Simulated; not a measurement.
# N2C2H8, PBE: a self-consistent calculation at fixed positions

Program: an electronic-structure code (development build), plane waves with its own PAW datasets. The system is an isolated atom, molecule or cluster in a periodic box.

## Input

Lengths are in Å, energies in eV and positions fractional. Keys for the starting density, mixing and convergence are left out.

```yaml
crystal:
  lattice:
    - [13.480156, 0.0, 0.0]
    - [0.0, 15.406507, 0.0]
    - [0.0, 0.0, 13.903685]
  atoms:
    - { symbol: "N", position: [0.522386668, 0.616068554, 0.538007748] }
    - { symbol: C, position: [0.485326902, 0.533549295, 0.551374173] }
    - { symbol: C, position: [0.485048813, 0.480884285, 0.454761058] }
    - { symbol: "N", position: [0.49247256, 0.38485291, 0.464320979] }
    - { symbol: H, position: [0.487609074, 0.640036345, 0.490881443] }
    - { symbol: H, position: [0.58859655, 0.61589891, 0.52232236] }
    - { symbol: H, position: [0.525915142, 0.492552528, 0.601128582] }
    - { symbol: H, position: [0.41140345, 0.527413249, 0.566227034] }
    - { symbol: H, position: [0.556066704, 0.50054496, 0.41357308] }
    - { symbol: H, position: [0.426582007, 0.504869616, 0.411140344] }
    - { symbol: H, position: [0.566934044, 0.367356805, 0.469377704] }
    - { symbol: H, position: [0.458359526, 0.359963655, 0.398871418] }
kpoints:
  mp_grid: { grid: [1, 1, 1], shift: [0.0, 0.0, 0.0] }
magnetization:
  spin_polarized: false
scf:
  occupations: { method: fixed }
  lower_state_search: "off"
hamiltonian:
  pseudopotentials: { kind: paw }
  xc: pbe
basis:
  ecutwfc: 420
```

## Result

- Free energy: -1396.9969 eV per cell, -116.4164 eV per atom (its zero depends on the PAW datasets)
- Valence electrons: 26
- k-points at the start of the run: 1
- Spin: not polarised

Electrons near each atom are the smooth valence density's integral over a sphere (radii in Å: N 1.02, C 1.06, H 0.66). The spheres may overlap, only waves up to 11 Å⁻¹ are summed, and the values aren't ionic charges.

| Atom | Electrons |
|---|---|
| N 1 | 5.84 |
| C 2 | 4.96 |
| C 3 | 4.62 |
| N 4 | 5.33 |
| H 5 | 1.26 |
| H 6 | 1.18 |
| H 7 | 0.89 |
| H 8 | 0.98 |
| H 9 | 0.83 |
| H 10 | 0.92 |
| H 11 | 0.92 |
| H 12 | 0.84 |

Long-wave Fourier components of the smooth valence density, as its integral over the cell times exp(-iG·r), in electrons:

| h k l | d, Å | Re | Im |
|---|---|---|---|
| 0 1 0 | 15.406 | -21.6 | 0.46 |
| 0 0 1 | 13.904 | -24.0 | -0.34 |
| 1 0 0 | 13.480 | -24.8 | -0.20 |
| 0 1 1 | 10.322 | 17.4 | -0.29 |
| 0 1 -1 | 10.322 | 22.4 | -0.73 |
| 1 1 0 | 10.145 | 19.9 | 0.01 |
| 1 -1 0 | 10.145 | 21.3 | 0.80 |
| 1 0 1 | 9.678 | 22.7 | 0.44 |
| 1 0 -1 | 9.678 | 23.2 | -0.19 |
| 1 1 1 | 8.195 | -15.7 | -0.11 |
| 1 1 -1 | 8.195 | -20.9 | 0.34 |
| 1 -1 1 | 8.195 | -21.9 | -0.96 |
| 1 -1 -1 | 8.195 | -17.3 | -0.59 |
| 0 2 0 | 7.703 | 11.3 | -0.93 |

This state isn't known to be the ground state.
